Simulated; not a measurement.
# Pd6Ca2O8, PBE: a self-consistent calculation at fixed positions

Program: an electronic-structure code (development build), plane waves with its own PAW datasets. The cell is a crystal's, with a point defect. It was generated, and needn't be a real material.

## Input

Lengths are in Å, energies in eV and positions fractional. Keys for the starting density, mixing and convergence are left out.

```yaml
crystal:
  lattice:
    - [5.542888, -0.106714, -0.032288]
    - [-0.106714, 5.754545, -0.126162]
    - [-0.032288, -0.126162, 5.554318]
  atoms:
    - { symbol: Pd, position: [0.99215, 0.026015, 0.00753], spin: 1.0 }
    - { symbol: Ca, position: [0.524914, 0.52303, 0.500023] }
    - { symbol: Pd, position: [0.23092, 0.019307, 0.465746], spin: 1.0 }
    - { symbol: Pd, position: [0.493752, 0.686732, 0.018136], spin: 1.0 }
    - { symbol: Pd, position: [0.738039, 0.967171, 0.494219], spin: 1.0 }
    - { symbol: Ca, position: [0.493405, 0.273131, 0.06994] }
    - { symbol: Pd, position: [0.995966, 0.453594, 0.738347], spin: 1.0 }
    - { symbol: Pd, position: [0.027295, 0.522409, 0.216795], spin: 1.0 }
    - { symbol: O, position: [0.228005, 0.233014, 0.261331] }
    - { symbol: O, position: [0.2216, 0.744211, 0.722043] }
    - { symbol: O, position: [0.759125, 0.737297, 0.263118] }
    - { symbol: O, position: [0.765153, 0.256298, 0.761551] }
    - { symbol: O, position: [0.727737, 0.744703, 0.755548] }
    - { symbol: O, position: [0.780611, 0.234046, 0.246656] }
    - { symbol: O, position: [0.248027, 0.28796, 0.804441] }
    - { symbol: O, position: [0.265146, 0.755055, 0.232976] }
kpoints:
  mp_grid: { grid: [3, 3, 3], shift: [0.5, 0.0, 0.5] }
magnetization:
  spin_polarized: true
scf:
  occupations: { method: fermi_dirac }
hamiltonian:
  pseudopotentials: { kind: paw }
  xc: pbe
basis:
  ecutwfc: 420
```

## Result

- Free energy: -49994.1558 eV per cell, -3124.6347 eV per atom (its zero depends on the PAW datasets)
- Energy extrapolated to zero smearing: -49994.0264 eV per cell
- Valence electrons: 176
- k-points at the start of the run: 14
- Spin: collinear
- Total spin moment of the cell: about 1.8 μB

Electrons near each atom are the smooth valence density's integral over a sphere (radii in Å: Pd 1.40, Ca 1.40, O 0.95). The spheres may overlap, only waves up to 11 Å⁻¹ are summed, and the values aren't ionic charges. The spin moments are the program's own, from other spheres that don't overlap.

| Atom | Electrons | Spin moment, μB |
|---|---|---|
| Pd 1 | 17.15 | 0.85 |
| Ca 2 | 8.86 | 0.01 |
| Pd 3 | 18.05 | 0.04 |
| Pd 4 | 18.09 | 0.01 |
| Pd 5 | 17.89 | 0.02 |
| Ca 6 | 10.04 | 0.00 |
| Pd 7 | 18.62 | 0.06 |
| Pd 8 | 17.90 | 0.03 |
| O 9 | 5.99 | 0.10 |
| O 10 | 5.58 | 0.07 |
| O 11 | 5.84 | 0.02 |
| O 12 | 5.85 | 0.08 |
| O 13 | 5.70 | 0.05 |
| O 14 | 5.74 | 0.12 |
| O 15 | 5.79 | 0.05 |
| O 16 | 5.90 | 0.02 |

Long-wave Fourier components of the smooth valence density, as its integral over the cell times exp(-iG·r), in electrons:

| h k l | d, Å | Re | Im |
|---|---|---|---|
| 0 1 0 | 5.747 | -0.53 | 4.09 |
| 0 0 1 | 5.550 | 3.01 | -9.85 |
| 1 0 0 | 5.540 | 17.9 | -1.13 |
| 0 1 -1 | 4.085 | -18.6 | 5.49 |
| 1 -1 0 | 4.067 | 4.71 | 15.9 |
| 1 0 -1 | 3.946 | 7.08 | -6.07 |
| 1 1 0 | 3.914 | -2.94 | -11.4 |
| 0 1 1 | 3.905 | -11.3 | -5.06 |
| 1 0 1 | 3.896 | -3.85 | 0.35 |
| 1 -1 1 | 3.316 | 0.02 | 6.16 |
| 1 1 -1 | 3.260 | 9.52 | -2.30 |
| 1 -1 -1 | 3.246 | 12.2 | 11.0 |
| 1 1 1 | 3.141 | 16.7 | -4.91 |
| 0 2 0 | 2.873 | 10.2 | -7.18 |

This state isn't known to be the ground state.
